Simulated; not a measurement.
# AlFe, PBE: a self-consistent calculation at fixed positions

Program: an electronic-structure code (development build), plane waves with its own PAW datasets. The cell is a crystal's, with a point defect. It was generated, and needn't be a real material.

## Input

Lengths are in Å, energies in eV and positions fractional. Keys for the starting density, mixing and convergence are left out.

```yaml
crystal:
  lattice:
    - [2.888409, -0.050634, -0.065807]
    - [-0.050634, 2.91368, 0.010742]
    - [-0.065807, 0.010742, 2.999773]
  atoms:
    - { symbol: Al, position: [0.499307, 0.505773, 0.478751] }
    - { symbol: Fe, position: [0.015707, 0.009878, 0.004747] }
kpoints:
  mp_grid: { grid: [6, 6, 6], shift: [0.0, 0.5, 0.0] }
magnetization:
  spin_polarized: false
scf:
  occupations: { method: fermi_dirac }
  lower_state_search: "off"
hamiltonian:
  pseudopotentials: { kind: paw }
  xc: pbe
basis:
  ecutwfc: 420
```

## Result

- Free energy: -5018.5179 eV per cell, -2509.2589 eV per atom (its zero depends on the PAW datasets)
- Energy extrapolated to zero smearing: -5018.4687 eV per cell
- Valence electrons: 19
- k-points at the start of the run: 108
- Spin: not polarised

Electrons near each atom are the smooth valence density's integral over a sphere (radii in Å: Al 1.40, Fe 1.40). The spheres may overlap, only waves up to 11 Å⁻¹ are summed, and the values aren't ionic charges.

| Atom | Electrons |
|---|---|
| Al 1 | 2.56 |
| Fe 2 | 15.93 |

Long-wave Fourier components of the smooth valence density, as its integral over the cell times exp(-iG·r), in electrons:

| h k l | d, Å | Re | Im |
|---|---|---|---|
| 0 0 1 | 2.998 | 10.9 | -0.44 |
| 0 1 0 | 2.912 | 10.8 | -0.69 |
| 1 0 0 | 2.885 | 10.7 | -1.12 |
| 1 0 -1 | 2.126 | 8.77 | -0.60 |
| 0 1 1 | 2.095 | 8.61 | -0.81 |
| 1 -1 0 | 2.086 | 8.60 | -0.32 |
| 0 1 -1 | 2.082 | 8.58 | -0.26 |
| 1 0 1 | 2.034 | 8.27 | -1.10 |
| 1 1 0 | 2.015 | 8.17 | -1.34 |
| 1 -1 -1 | 1.742 | 7.40 | -0.06 |
| 1 1 -1 | 1.693 | 7.09 | -0.94 |
| 1 -1 1 | 1.684 | 7.08 | -0.43 |
| 1 1 1 | 1.652 | 6.81 | -1.26 |
| 0 0 2 | 1.499 | 5.78 | -0.38 |

This state isn't known to be the ground state.
